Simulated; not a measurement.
# RhPr2, r2SCAN: a self-consistent calculation at fixed positions

Program: an electronic-structure code (development build), plane waves with its own PAW datasets. The system is an isolated atom, molecule or cluster in a periodic box.

## Input

Lengths are in Å, energies in eV and positions fractional. Keys for the starting density, mixing and convergence are left out.

```yaml
crystal:
  lattice:
    - [16.009332, 0.0, 0.0]
    - [0.0, 16.009332, 0.0]
    - [0.0, 0.0, 16.009332]
  atoms:
    - { symbol: Rh, position: [0.5, 0.5, 0.5], spin: 1 }
    - { symbol: Pr, position: [0.440807305, 0.559192695, 0.322421916], spin: 2 }
    - { symbol: Pr, position: [0.559192695, 0.677578084, 0.440807305], spin: 2 }
kpoints:
  mp_grid: { grid: [1, 1, 1], shift: [0.0, 0.0, 0.0] }
magnetization:
  spin_polarized: true
scf:
  occupations: { method: fermi_dirac }
hamiltonian:
  pseudopotentials: { kind: paw }
  xc: r2scan
basis:
  ecutwfc: 500
```

## Result

- Free energy: -20305.8356 eV per cell, -6768.6119 eV per atom (its zero depends on the PAW datasets)
- Energy extrapolated to zero smearing: -20305.6866 eV per cell
- Valence electrons: 43
- k-points at the start of the run: 1
- Spin: collinear
- Total spin moment of the cell: about 7.0 μB

Electrons near each atom are the smooth valence density's integral over a sphere (radii in Å: Rh 1.40, Pr 1.40). The spheres may overlap, only waves up to 11 Å⁻¹ are summed, and the values aren't ionic charges. The spin moments are the program's own, from other spheres that don't overlap.

| Atom | Electrons | Spin moment, μB |
|---|---|---|
| Rh 1 | 15.87 | -1.17 |
| Pr 2 | 10.54 | 3.04 |
| Pr 3 | 10.54 | 3.04 |

Long-wave Fourier components of the smooth valence density, as its integral over the cell times exp(-iG·r), in electrons:

| h k l | d, Å | Re | Im |
|---|---|---|---|
| 0 0 1 | 16.009 | -34.0 | -15.6 |
| 0 1 0 | 16.009 | -34.0 | 15.6 |
| 1 0 0 | 16.009 | -40.1 | 0.00 |
| 0 1 1 | 11.320 | 34.5 | 0.00 |
| 0 1 -1 | 11.320 | 18.8 | -23.8 |
| 1 0 1 | 11.320 | 29.8 | 12.1 |
| 1 0 -1 | 11.320 | 34.3 | -16.2 |
| 1 1 0 | 11.320 | 29.8 | -12.1 |
| 1 -1 0 | 11.320 | 34.3 | 16.2 |
| 1 1 1 | 9.243 | -26.9 | 0.00 |
| 1 1 -1 | 9.243 | -18.2 | 21.5 |
| 1 -1 1 | 9.243 | -18.2 | -21.5 |
| 1 -1 -1 | 9.243 | -37.9 | 0.00 |
| 0 0 2 | 8.005 | 17.5 | 16.6 |

This state isn't known to be the ground state.
